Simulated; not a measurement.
# BCl2O2H2, a composed functional: a self-consistent calculation at fixed positions

Program: an electronic-structure code (development build), plane waves with its own PAW datasets. The system is an isolated atom, molecule or cluster in a periodic box.

## Input

Lengths are in Å, energies in eV and positions fractional. Keys for the starting density, mixing and convergence are left out.

```yaml
crystal:
  lattice:
    - [10.954604, 0.0, 0.0]
    - [0.0, 11.183491, 0.0]
    - [0.0, 0.0, 10.949471]
  atoms:
    - { symbol: B, position: [0.490880232, 0.443566241, 0.518508542] }
    - { symbol: Cl, position: [0.625839119, 0.471351604, 0.625663726] }
    - { symbol: Cl, position: [0.374160881, 0.3743018, 0.597505608] }
    - { symbol: O, position: [0.535798727, 0.366503114, 0.417960652] }
    - { symbol: H, position: [0.60089572, 0.393051358, 0.374336274] }
    - { symbol: O, position: [0.457342402, 0.558729717, 0.468317736] }
    - { symbol: H, position: [0.493496483, 0.633496886, 0.496589024] }
kpoints:
  mp_grid: { grid: [1, 1, 1], shift: [0, 0, 0] }
magnetization:
  spin_polarized: true
scf:
  occupations: { method: fermi_dirac, width: 0.0644 }
hamiltonian:
  pseudopotentials: { kind: paw }
  xc: { exchange: pbe, correlation: pbe, exx: { coeff: 0.385 } }
basis:
  ecutwfc: 420
```

## Result

- Free energy: -3484.7298 eV per cell, -497.8185 eV per atom (its zero depends on the PAW datasets)
- Energy extrapolated to zero smearing: -3484.7298 eV per cell
- Valence electrons: 31
- k-points at the start of the run: 1
- Spin: collinear
- Total spin moment of the cell: about -1.0 μB

Electrons near each atom are the smooth valence density's integral over a sphere (radii in Å: B 1.15, Cl 1.28, O 0.95, H 0.66). The spheres may overlap, only waves up to 11 Å⁻¹ are summed, and the values aren't ionic charges. The spin moments are the program's own, from other spheres that don't overlap.

| Atom | Electrons | Spin moment, μB |
|---|---|---|
| B 1 | 4.36 | 0.01 |
| Cl 2 | 6.24 | -0.13 |
| Cl 3 | 6.39 | -0.06 |
| O 4 | 5.90 | -0.13 |
| H 5 | 1.21 | 0.00 |
| O 6 | 5.90 | -0.12 |
| H 7 | 1.01 | 0.00 |

Long-wave Fourier components of the smooth valence density, as its integral over the cell times exp(-iG·r), in electrons:

| h k l | d, Å | Re | Im |
|---|---|---|---|
| 0 1 0 | 11.184 | -24.6 | -9.13 |
| 1 0 0 | 10.955 | -25.2 | -0.03 |
| 0 0 1 | 10.950 | -25.3 | 4.23 |
| 1 1 0 | 7.826 | 19.3 | 6.09 |
| 1 -1 0 | 7.826 | 20.6 | -7.75 |
| 0 1 1 | 7.824 | 21.6 | 2.99 |
| 0 1 -1 | 7.824 | 18.6 | 10.8 |
| 1 0 1 | 7.744 | 20.9 | -0.88 |
| 1 0 -1 | 7.744 | 21.0 | 2.44 |
| 1 1 1 | 6.367 | -15.8 | -5.45 |
| 1 1 -1 | 6.367 | -16.6 | -5.11 |
| 1 -1 1 | 6.367 | -15.6 | 8.85 |
| 1 -1 -1 | 6.367 | -18.4 | 1.45 |
| 0 2 0 | 5.592 | 10.7 | 10.8 |

This state isn't known to be the ground state.
